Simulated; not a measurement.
# OH2, PBE: a self-consistent calculation at fixed positions

Program: an electronic-structure code (development build), plane waves with its own PAW datasets. The system is an isolated atom, molecule or cluster in a periodic box.

## Input

Lengths are in Å, energies in eV and positions fractional. Keys for the starting density, mixing and convergence are left out.

```yaml
crystal:
  lattice:
    - [8.846549, 0.0, 0.0]
    - [0.0, 8.259729, 0.0]
    - [0.0, 0.0, 7.84148]
  atoms:
    - { symbol: O, position: [0.523988008, 0.548804371, 0.475261512] }
    - { symbol: H, position: [0.421266357, 0.543311642, 0.522919155] }
    - { symbol: H, position: [0.578733643, 0.451195629, 0.524738488] }
kpoints:
  mp_grid: { grid: [1, 1, 1], shift: [0.0, 0.0, 0.0] }
magnetization:
  spin_polarized: false
scf:
  occupations: { method: methfessel_paxton, width: 0.1273 }
  lower_state_search: "off"
hamiltonian:
  pseudopotentials: { kind: paw }
  xc: pbe
basis:
  ecutwfc: 420
```

## Result

- Free energy: -599.1686 eV per cell, -199.7229 eV per atom (its zero depends on the PAW datasets)
- Energy extrapolated to zero smearing: -599.1686 eV per cell
- Valence electrons: 8
- k-points at the start of the run: 1
- Spin: not polarised

Electrons near each atom are the smooth valence density's integral over a sphere (radii in Å: O 0.95, H 0.66). The spheres may overlap, only waves up to 11 Å⁻¹ are summed, and the values aren't ionic charges.

| Atom | Electrons |
|---|---|
| O 1 | 5.89 |
| H 2 | 1.01 |
| H 3 | 0.93 |

Long-wave Fourier components of the smooth valence density, as its integral over the cell times exp(-iG·r), in electrons:

| h k l | d, Å | Re | Im |
|---|---|---|---|
| 1 0 0 | 8.847 | -7.44 | 0.95 |
| 0 1 0 | 8.260 | -7.23 | 1.87 |
| 0 0 1 | 7.841 | -7.43 | -0.77 |
| 1 1 0 | 6.037 | 6.59 | -2.62 |
| 1 -1 0 | 6.037 | 6.88 | 0.92 |
| 1 0 1 | 5.868 | 7.03 | -0.14 |
| 1 0 -1 | 5.868 | 6.79 | -1.63 |
| 0 1 1 | 5.687 | 6.98 | -1.04 |
| 0 1 -1 | 5.687 | 6.48 | -2.44 |
| 1 1 1 | 4.784 | -6.49 | 1.82 |
| 1 1 -1 | 4.784 | -5.79 | 3.06 |
| 1 -1 1 | 4.784 | -6.27 | -1.59 |
| 1 -1 -1 | 4.784 | -6.53 | -0.12 |
| 2 0 0 | 4.423 | 6.00 | -1.65 |

This state isn't known to be the ground state.
